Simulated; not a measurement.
# Ag2As6Rb2, revPBE with spin-orbit coupling: a self-consistent calculation at fixed positions

Program: an electronic-structure code (development build), plane waves with its own PAW datasets. The cell is a known structure type with other elements put in, at an estimated volume. It was generated, and needn't be a real material.

## Input

Lengths are in Å, energies in eV and positions fractional. Keys for the starting density, mixing and convergence are left out.

```yaml
crystal:
  lattice:
    - [-3.464857, 3.464857, 4.616163]
    - [3.464857, -3.464857, 4.616163]
    - [3.464857, 3.464857, -4.616163]
  atoms:
    - { symbol: Ag, position: [0.5, 0.0, 0.5] }
    - { symbol: Ag, position: [0.0, 0.5, 0.5] }
    - { symbol: As, position: [0.75, 0.25, 0.5] }
    - { symbol: As, position: [0.25, 0.75, 0.5] }
    - { symbol: Rb, position: [0.25, 0.25, 0.0] }
    - { symbol: Rb, position: [0.75, 0.75, 0.0] }
    - { symbol: As, position: [0.73, 0.23, 0.96] }
    - { symbol: As, position: [0.23, 0.27, 0.5] }
    - { symbol: As, position: [0.27, 0.77, 0.04] }
    - { symbol: As, position: [0.77, 0.73, 0.5] }
kpoints:
  mp_grid: { grid: [3, 3, 4], shift: [0.5, 0.5, 0.0] }
magnetization:
  noncollinear: true
  spin_orbit: true
scf:
  occupations: { method: fermi_dirac, width: 0.0106 }
hamiltonian:
  pseudopotentials: { kind: paw_fr }
  xc: revpbe
basis:
  ecutwfc: 420
```

## Result

- Free energy: -50896.1731 eV per cell, -5089.6173 eV per atom (its zero depends on the PAW datasets)
- Energy extrapolated to zero smearing: -50896.1720 eV per cell
- Valence electrons: 146
- k-points at the start of the run: 14
- Spin: spinor wavefunctions, with every site's spin moment under 0.01 μB

Electrons near each atom are the smooth valence density's integral over a sphere (radii in Å: Ag 1.40, As 1.40, Rb 1.40). The spheres may overlap, only waves up to 11 Å⁻¹ are summed, and the values aren't ionic charges.

| Atom | Electrons |
|---|---|
| Ag 1 | 18.87 |
| Ag 2 | 18.87 |
| As 3 | 14.16 |
| As 4 | 14.16 |
| Rb 5 | 7.54 |
| Rb 6 | 7.54 |
| As 7 | 14.04 |
| As 8 | 14.05 |
| As 9 | 14.04 |
| As 10 | 14.05 |

Long-wave Fourier components of the smooth valence density, as its integral over the cell times exp(-iG·r), in electrons:

| h k l | d, Å | Re | Im |
|---|---|---|---|
| 0 0 1 | 4.900 | -45.1 | 0.00 |
| 1 -1 0 | 4.900 | -45.0 | 0.00 |
| 1 1 -1 | 4.616 | 43.7 | 0.00 |
| 1 -1 1 | 3.465 | 16.8 | 0.00 |
| 1 -1 -1 | 3.465 | 16.8 | 0.00 |
| 0 2 -1 | 3.360 | -15.7 | 0.00 |
| 1 1 0 | 3.360 | -15.7 | 0.00 |
| 1 1 -2 | 3.360 | -15.7 | 0.00 |
| 2 0 -1 | 3.360 | -15.7 | 0.00 |
| 0 1 1 | 2.938 | 9.79 | 0.00 |
| 0 1 -2 | 2.938 | -9.78 | 0.00 |
| 1 0 1 | 2.938 | -9.79 | 0.00 |
| 1 0 -2 | 2.938 | 9.78 | 0.00 |
| 1 -2 0 | 2.938 | -9.78 | 0.00 |

This state isn't known to be the ground state.
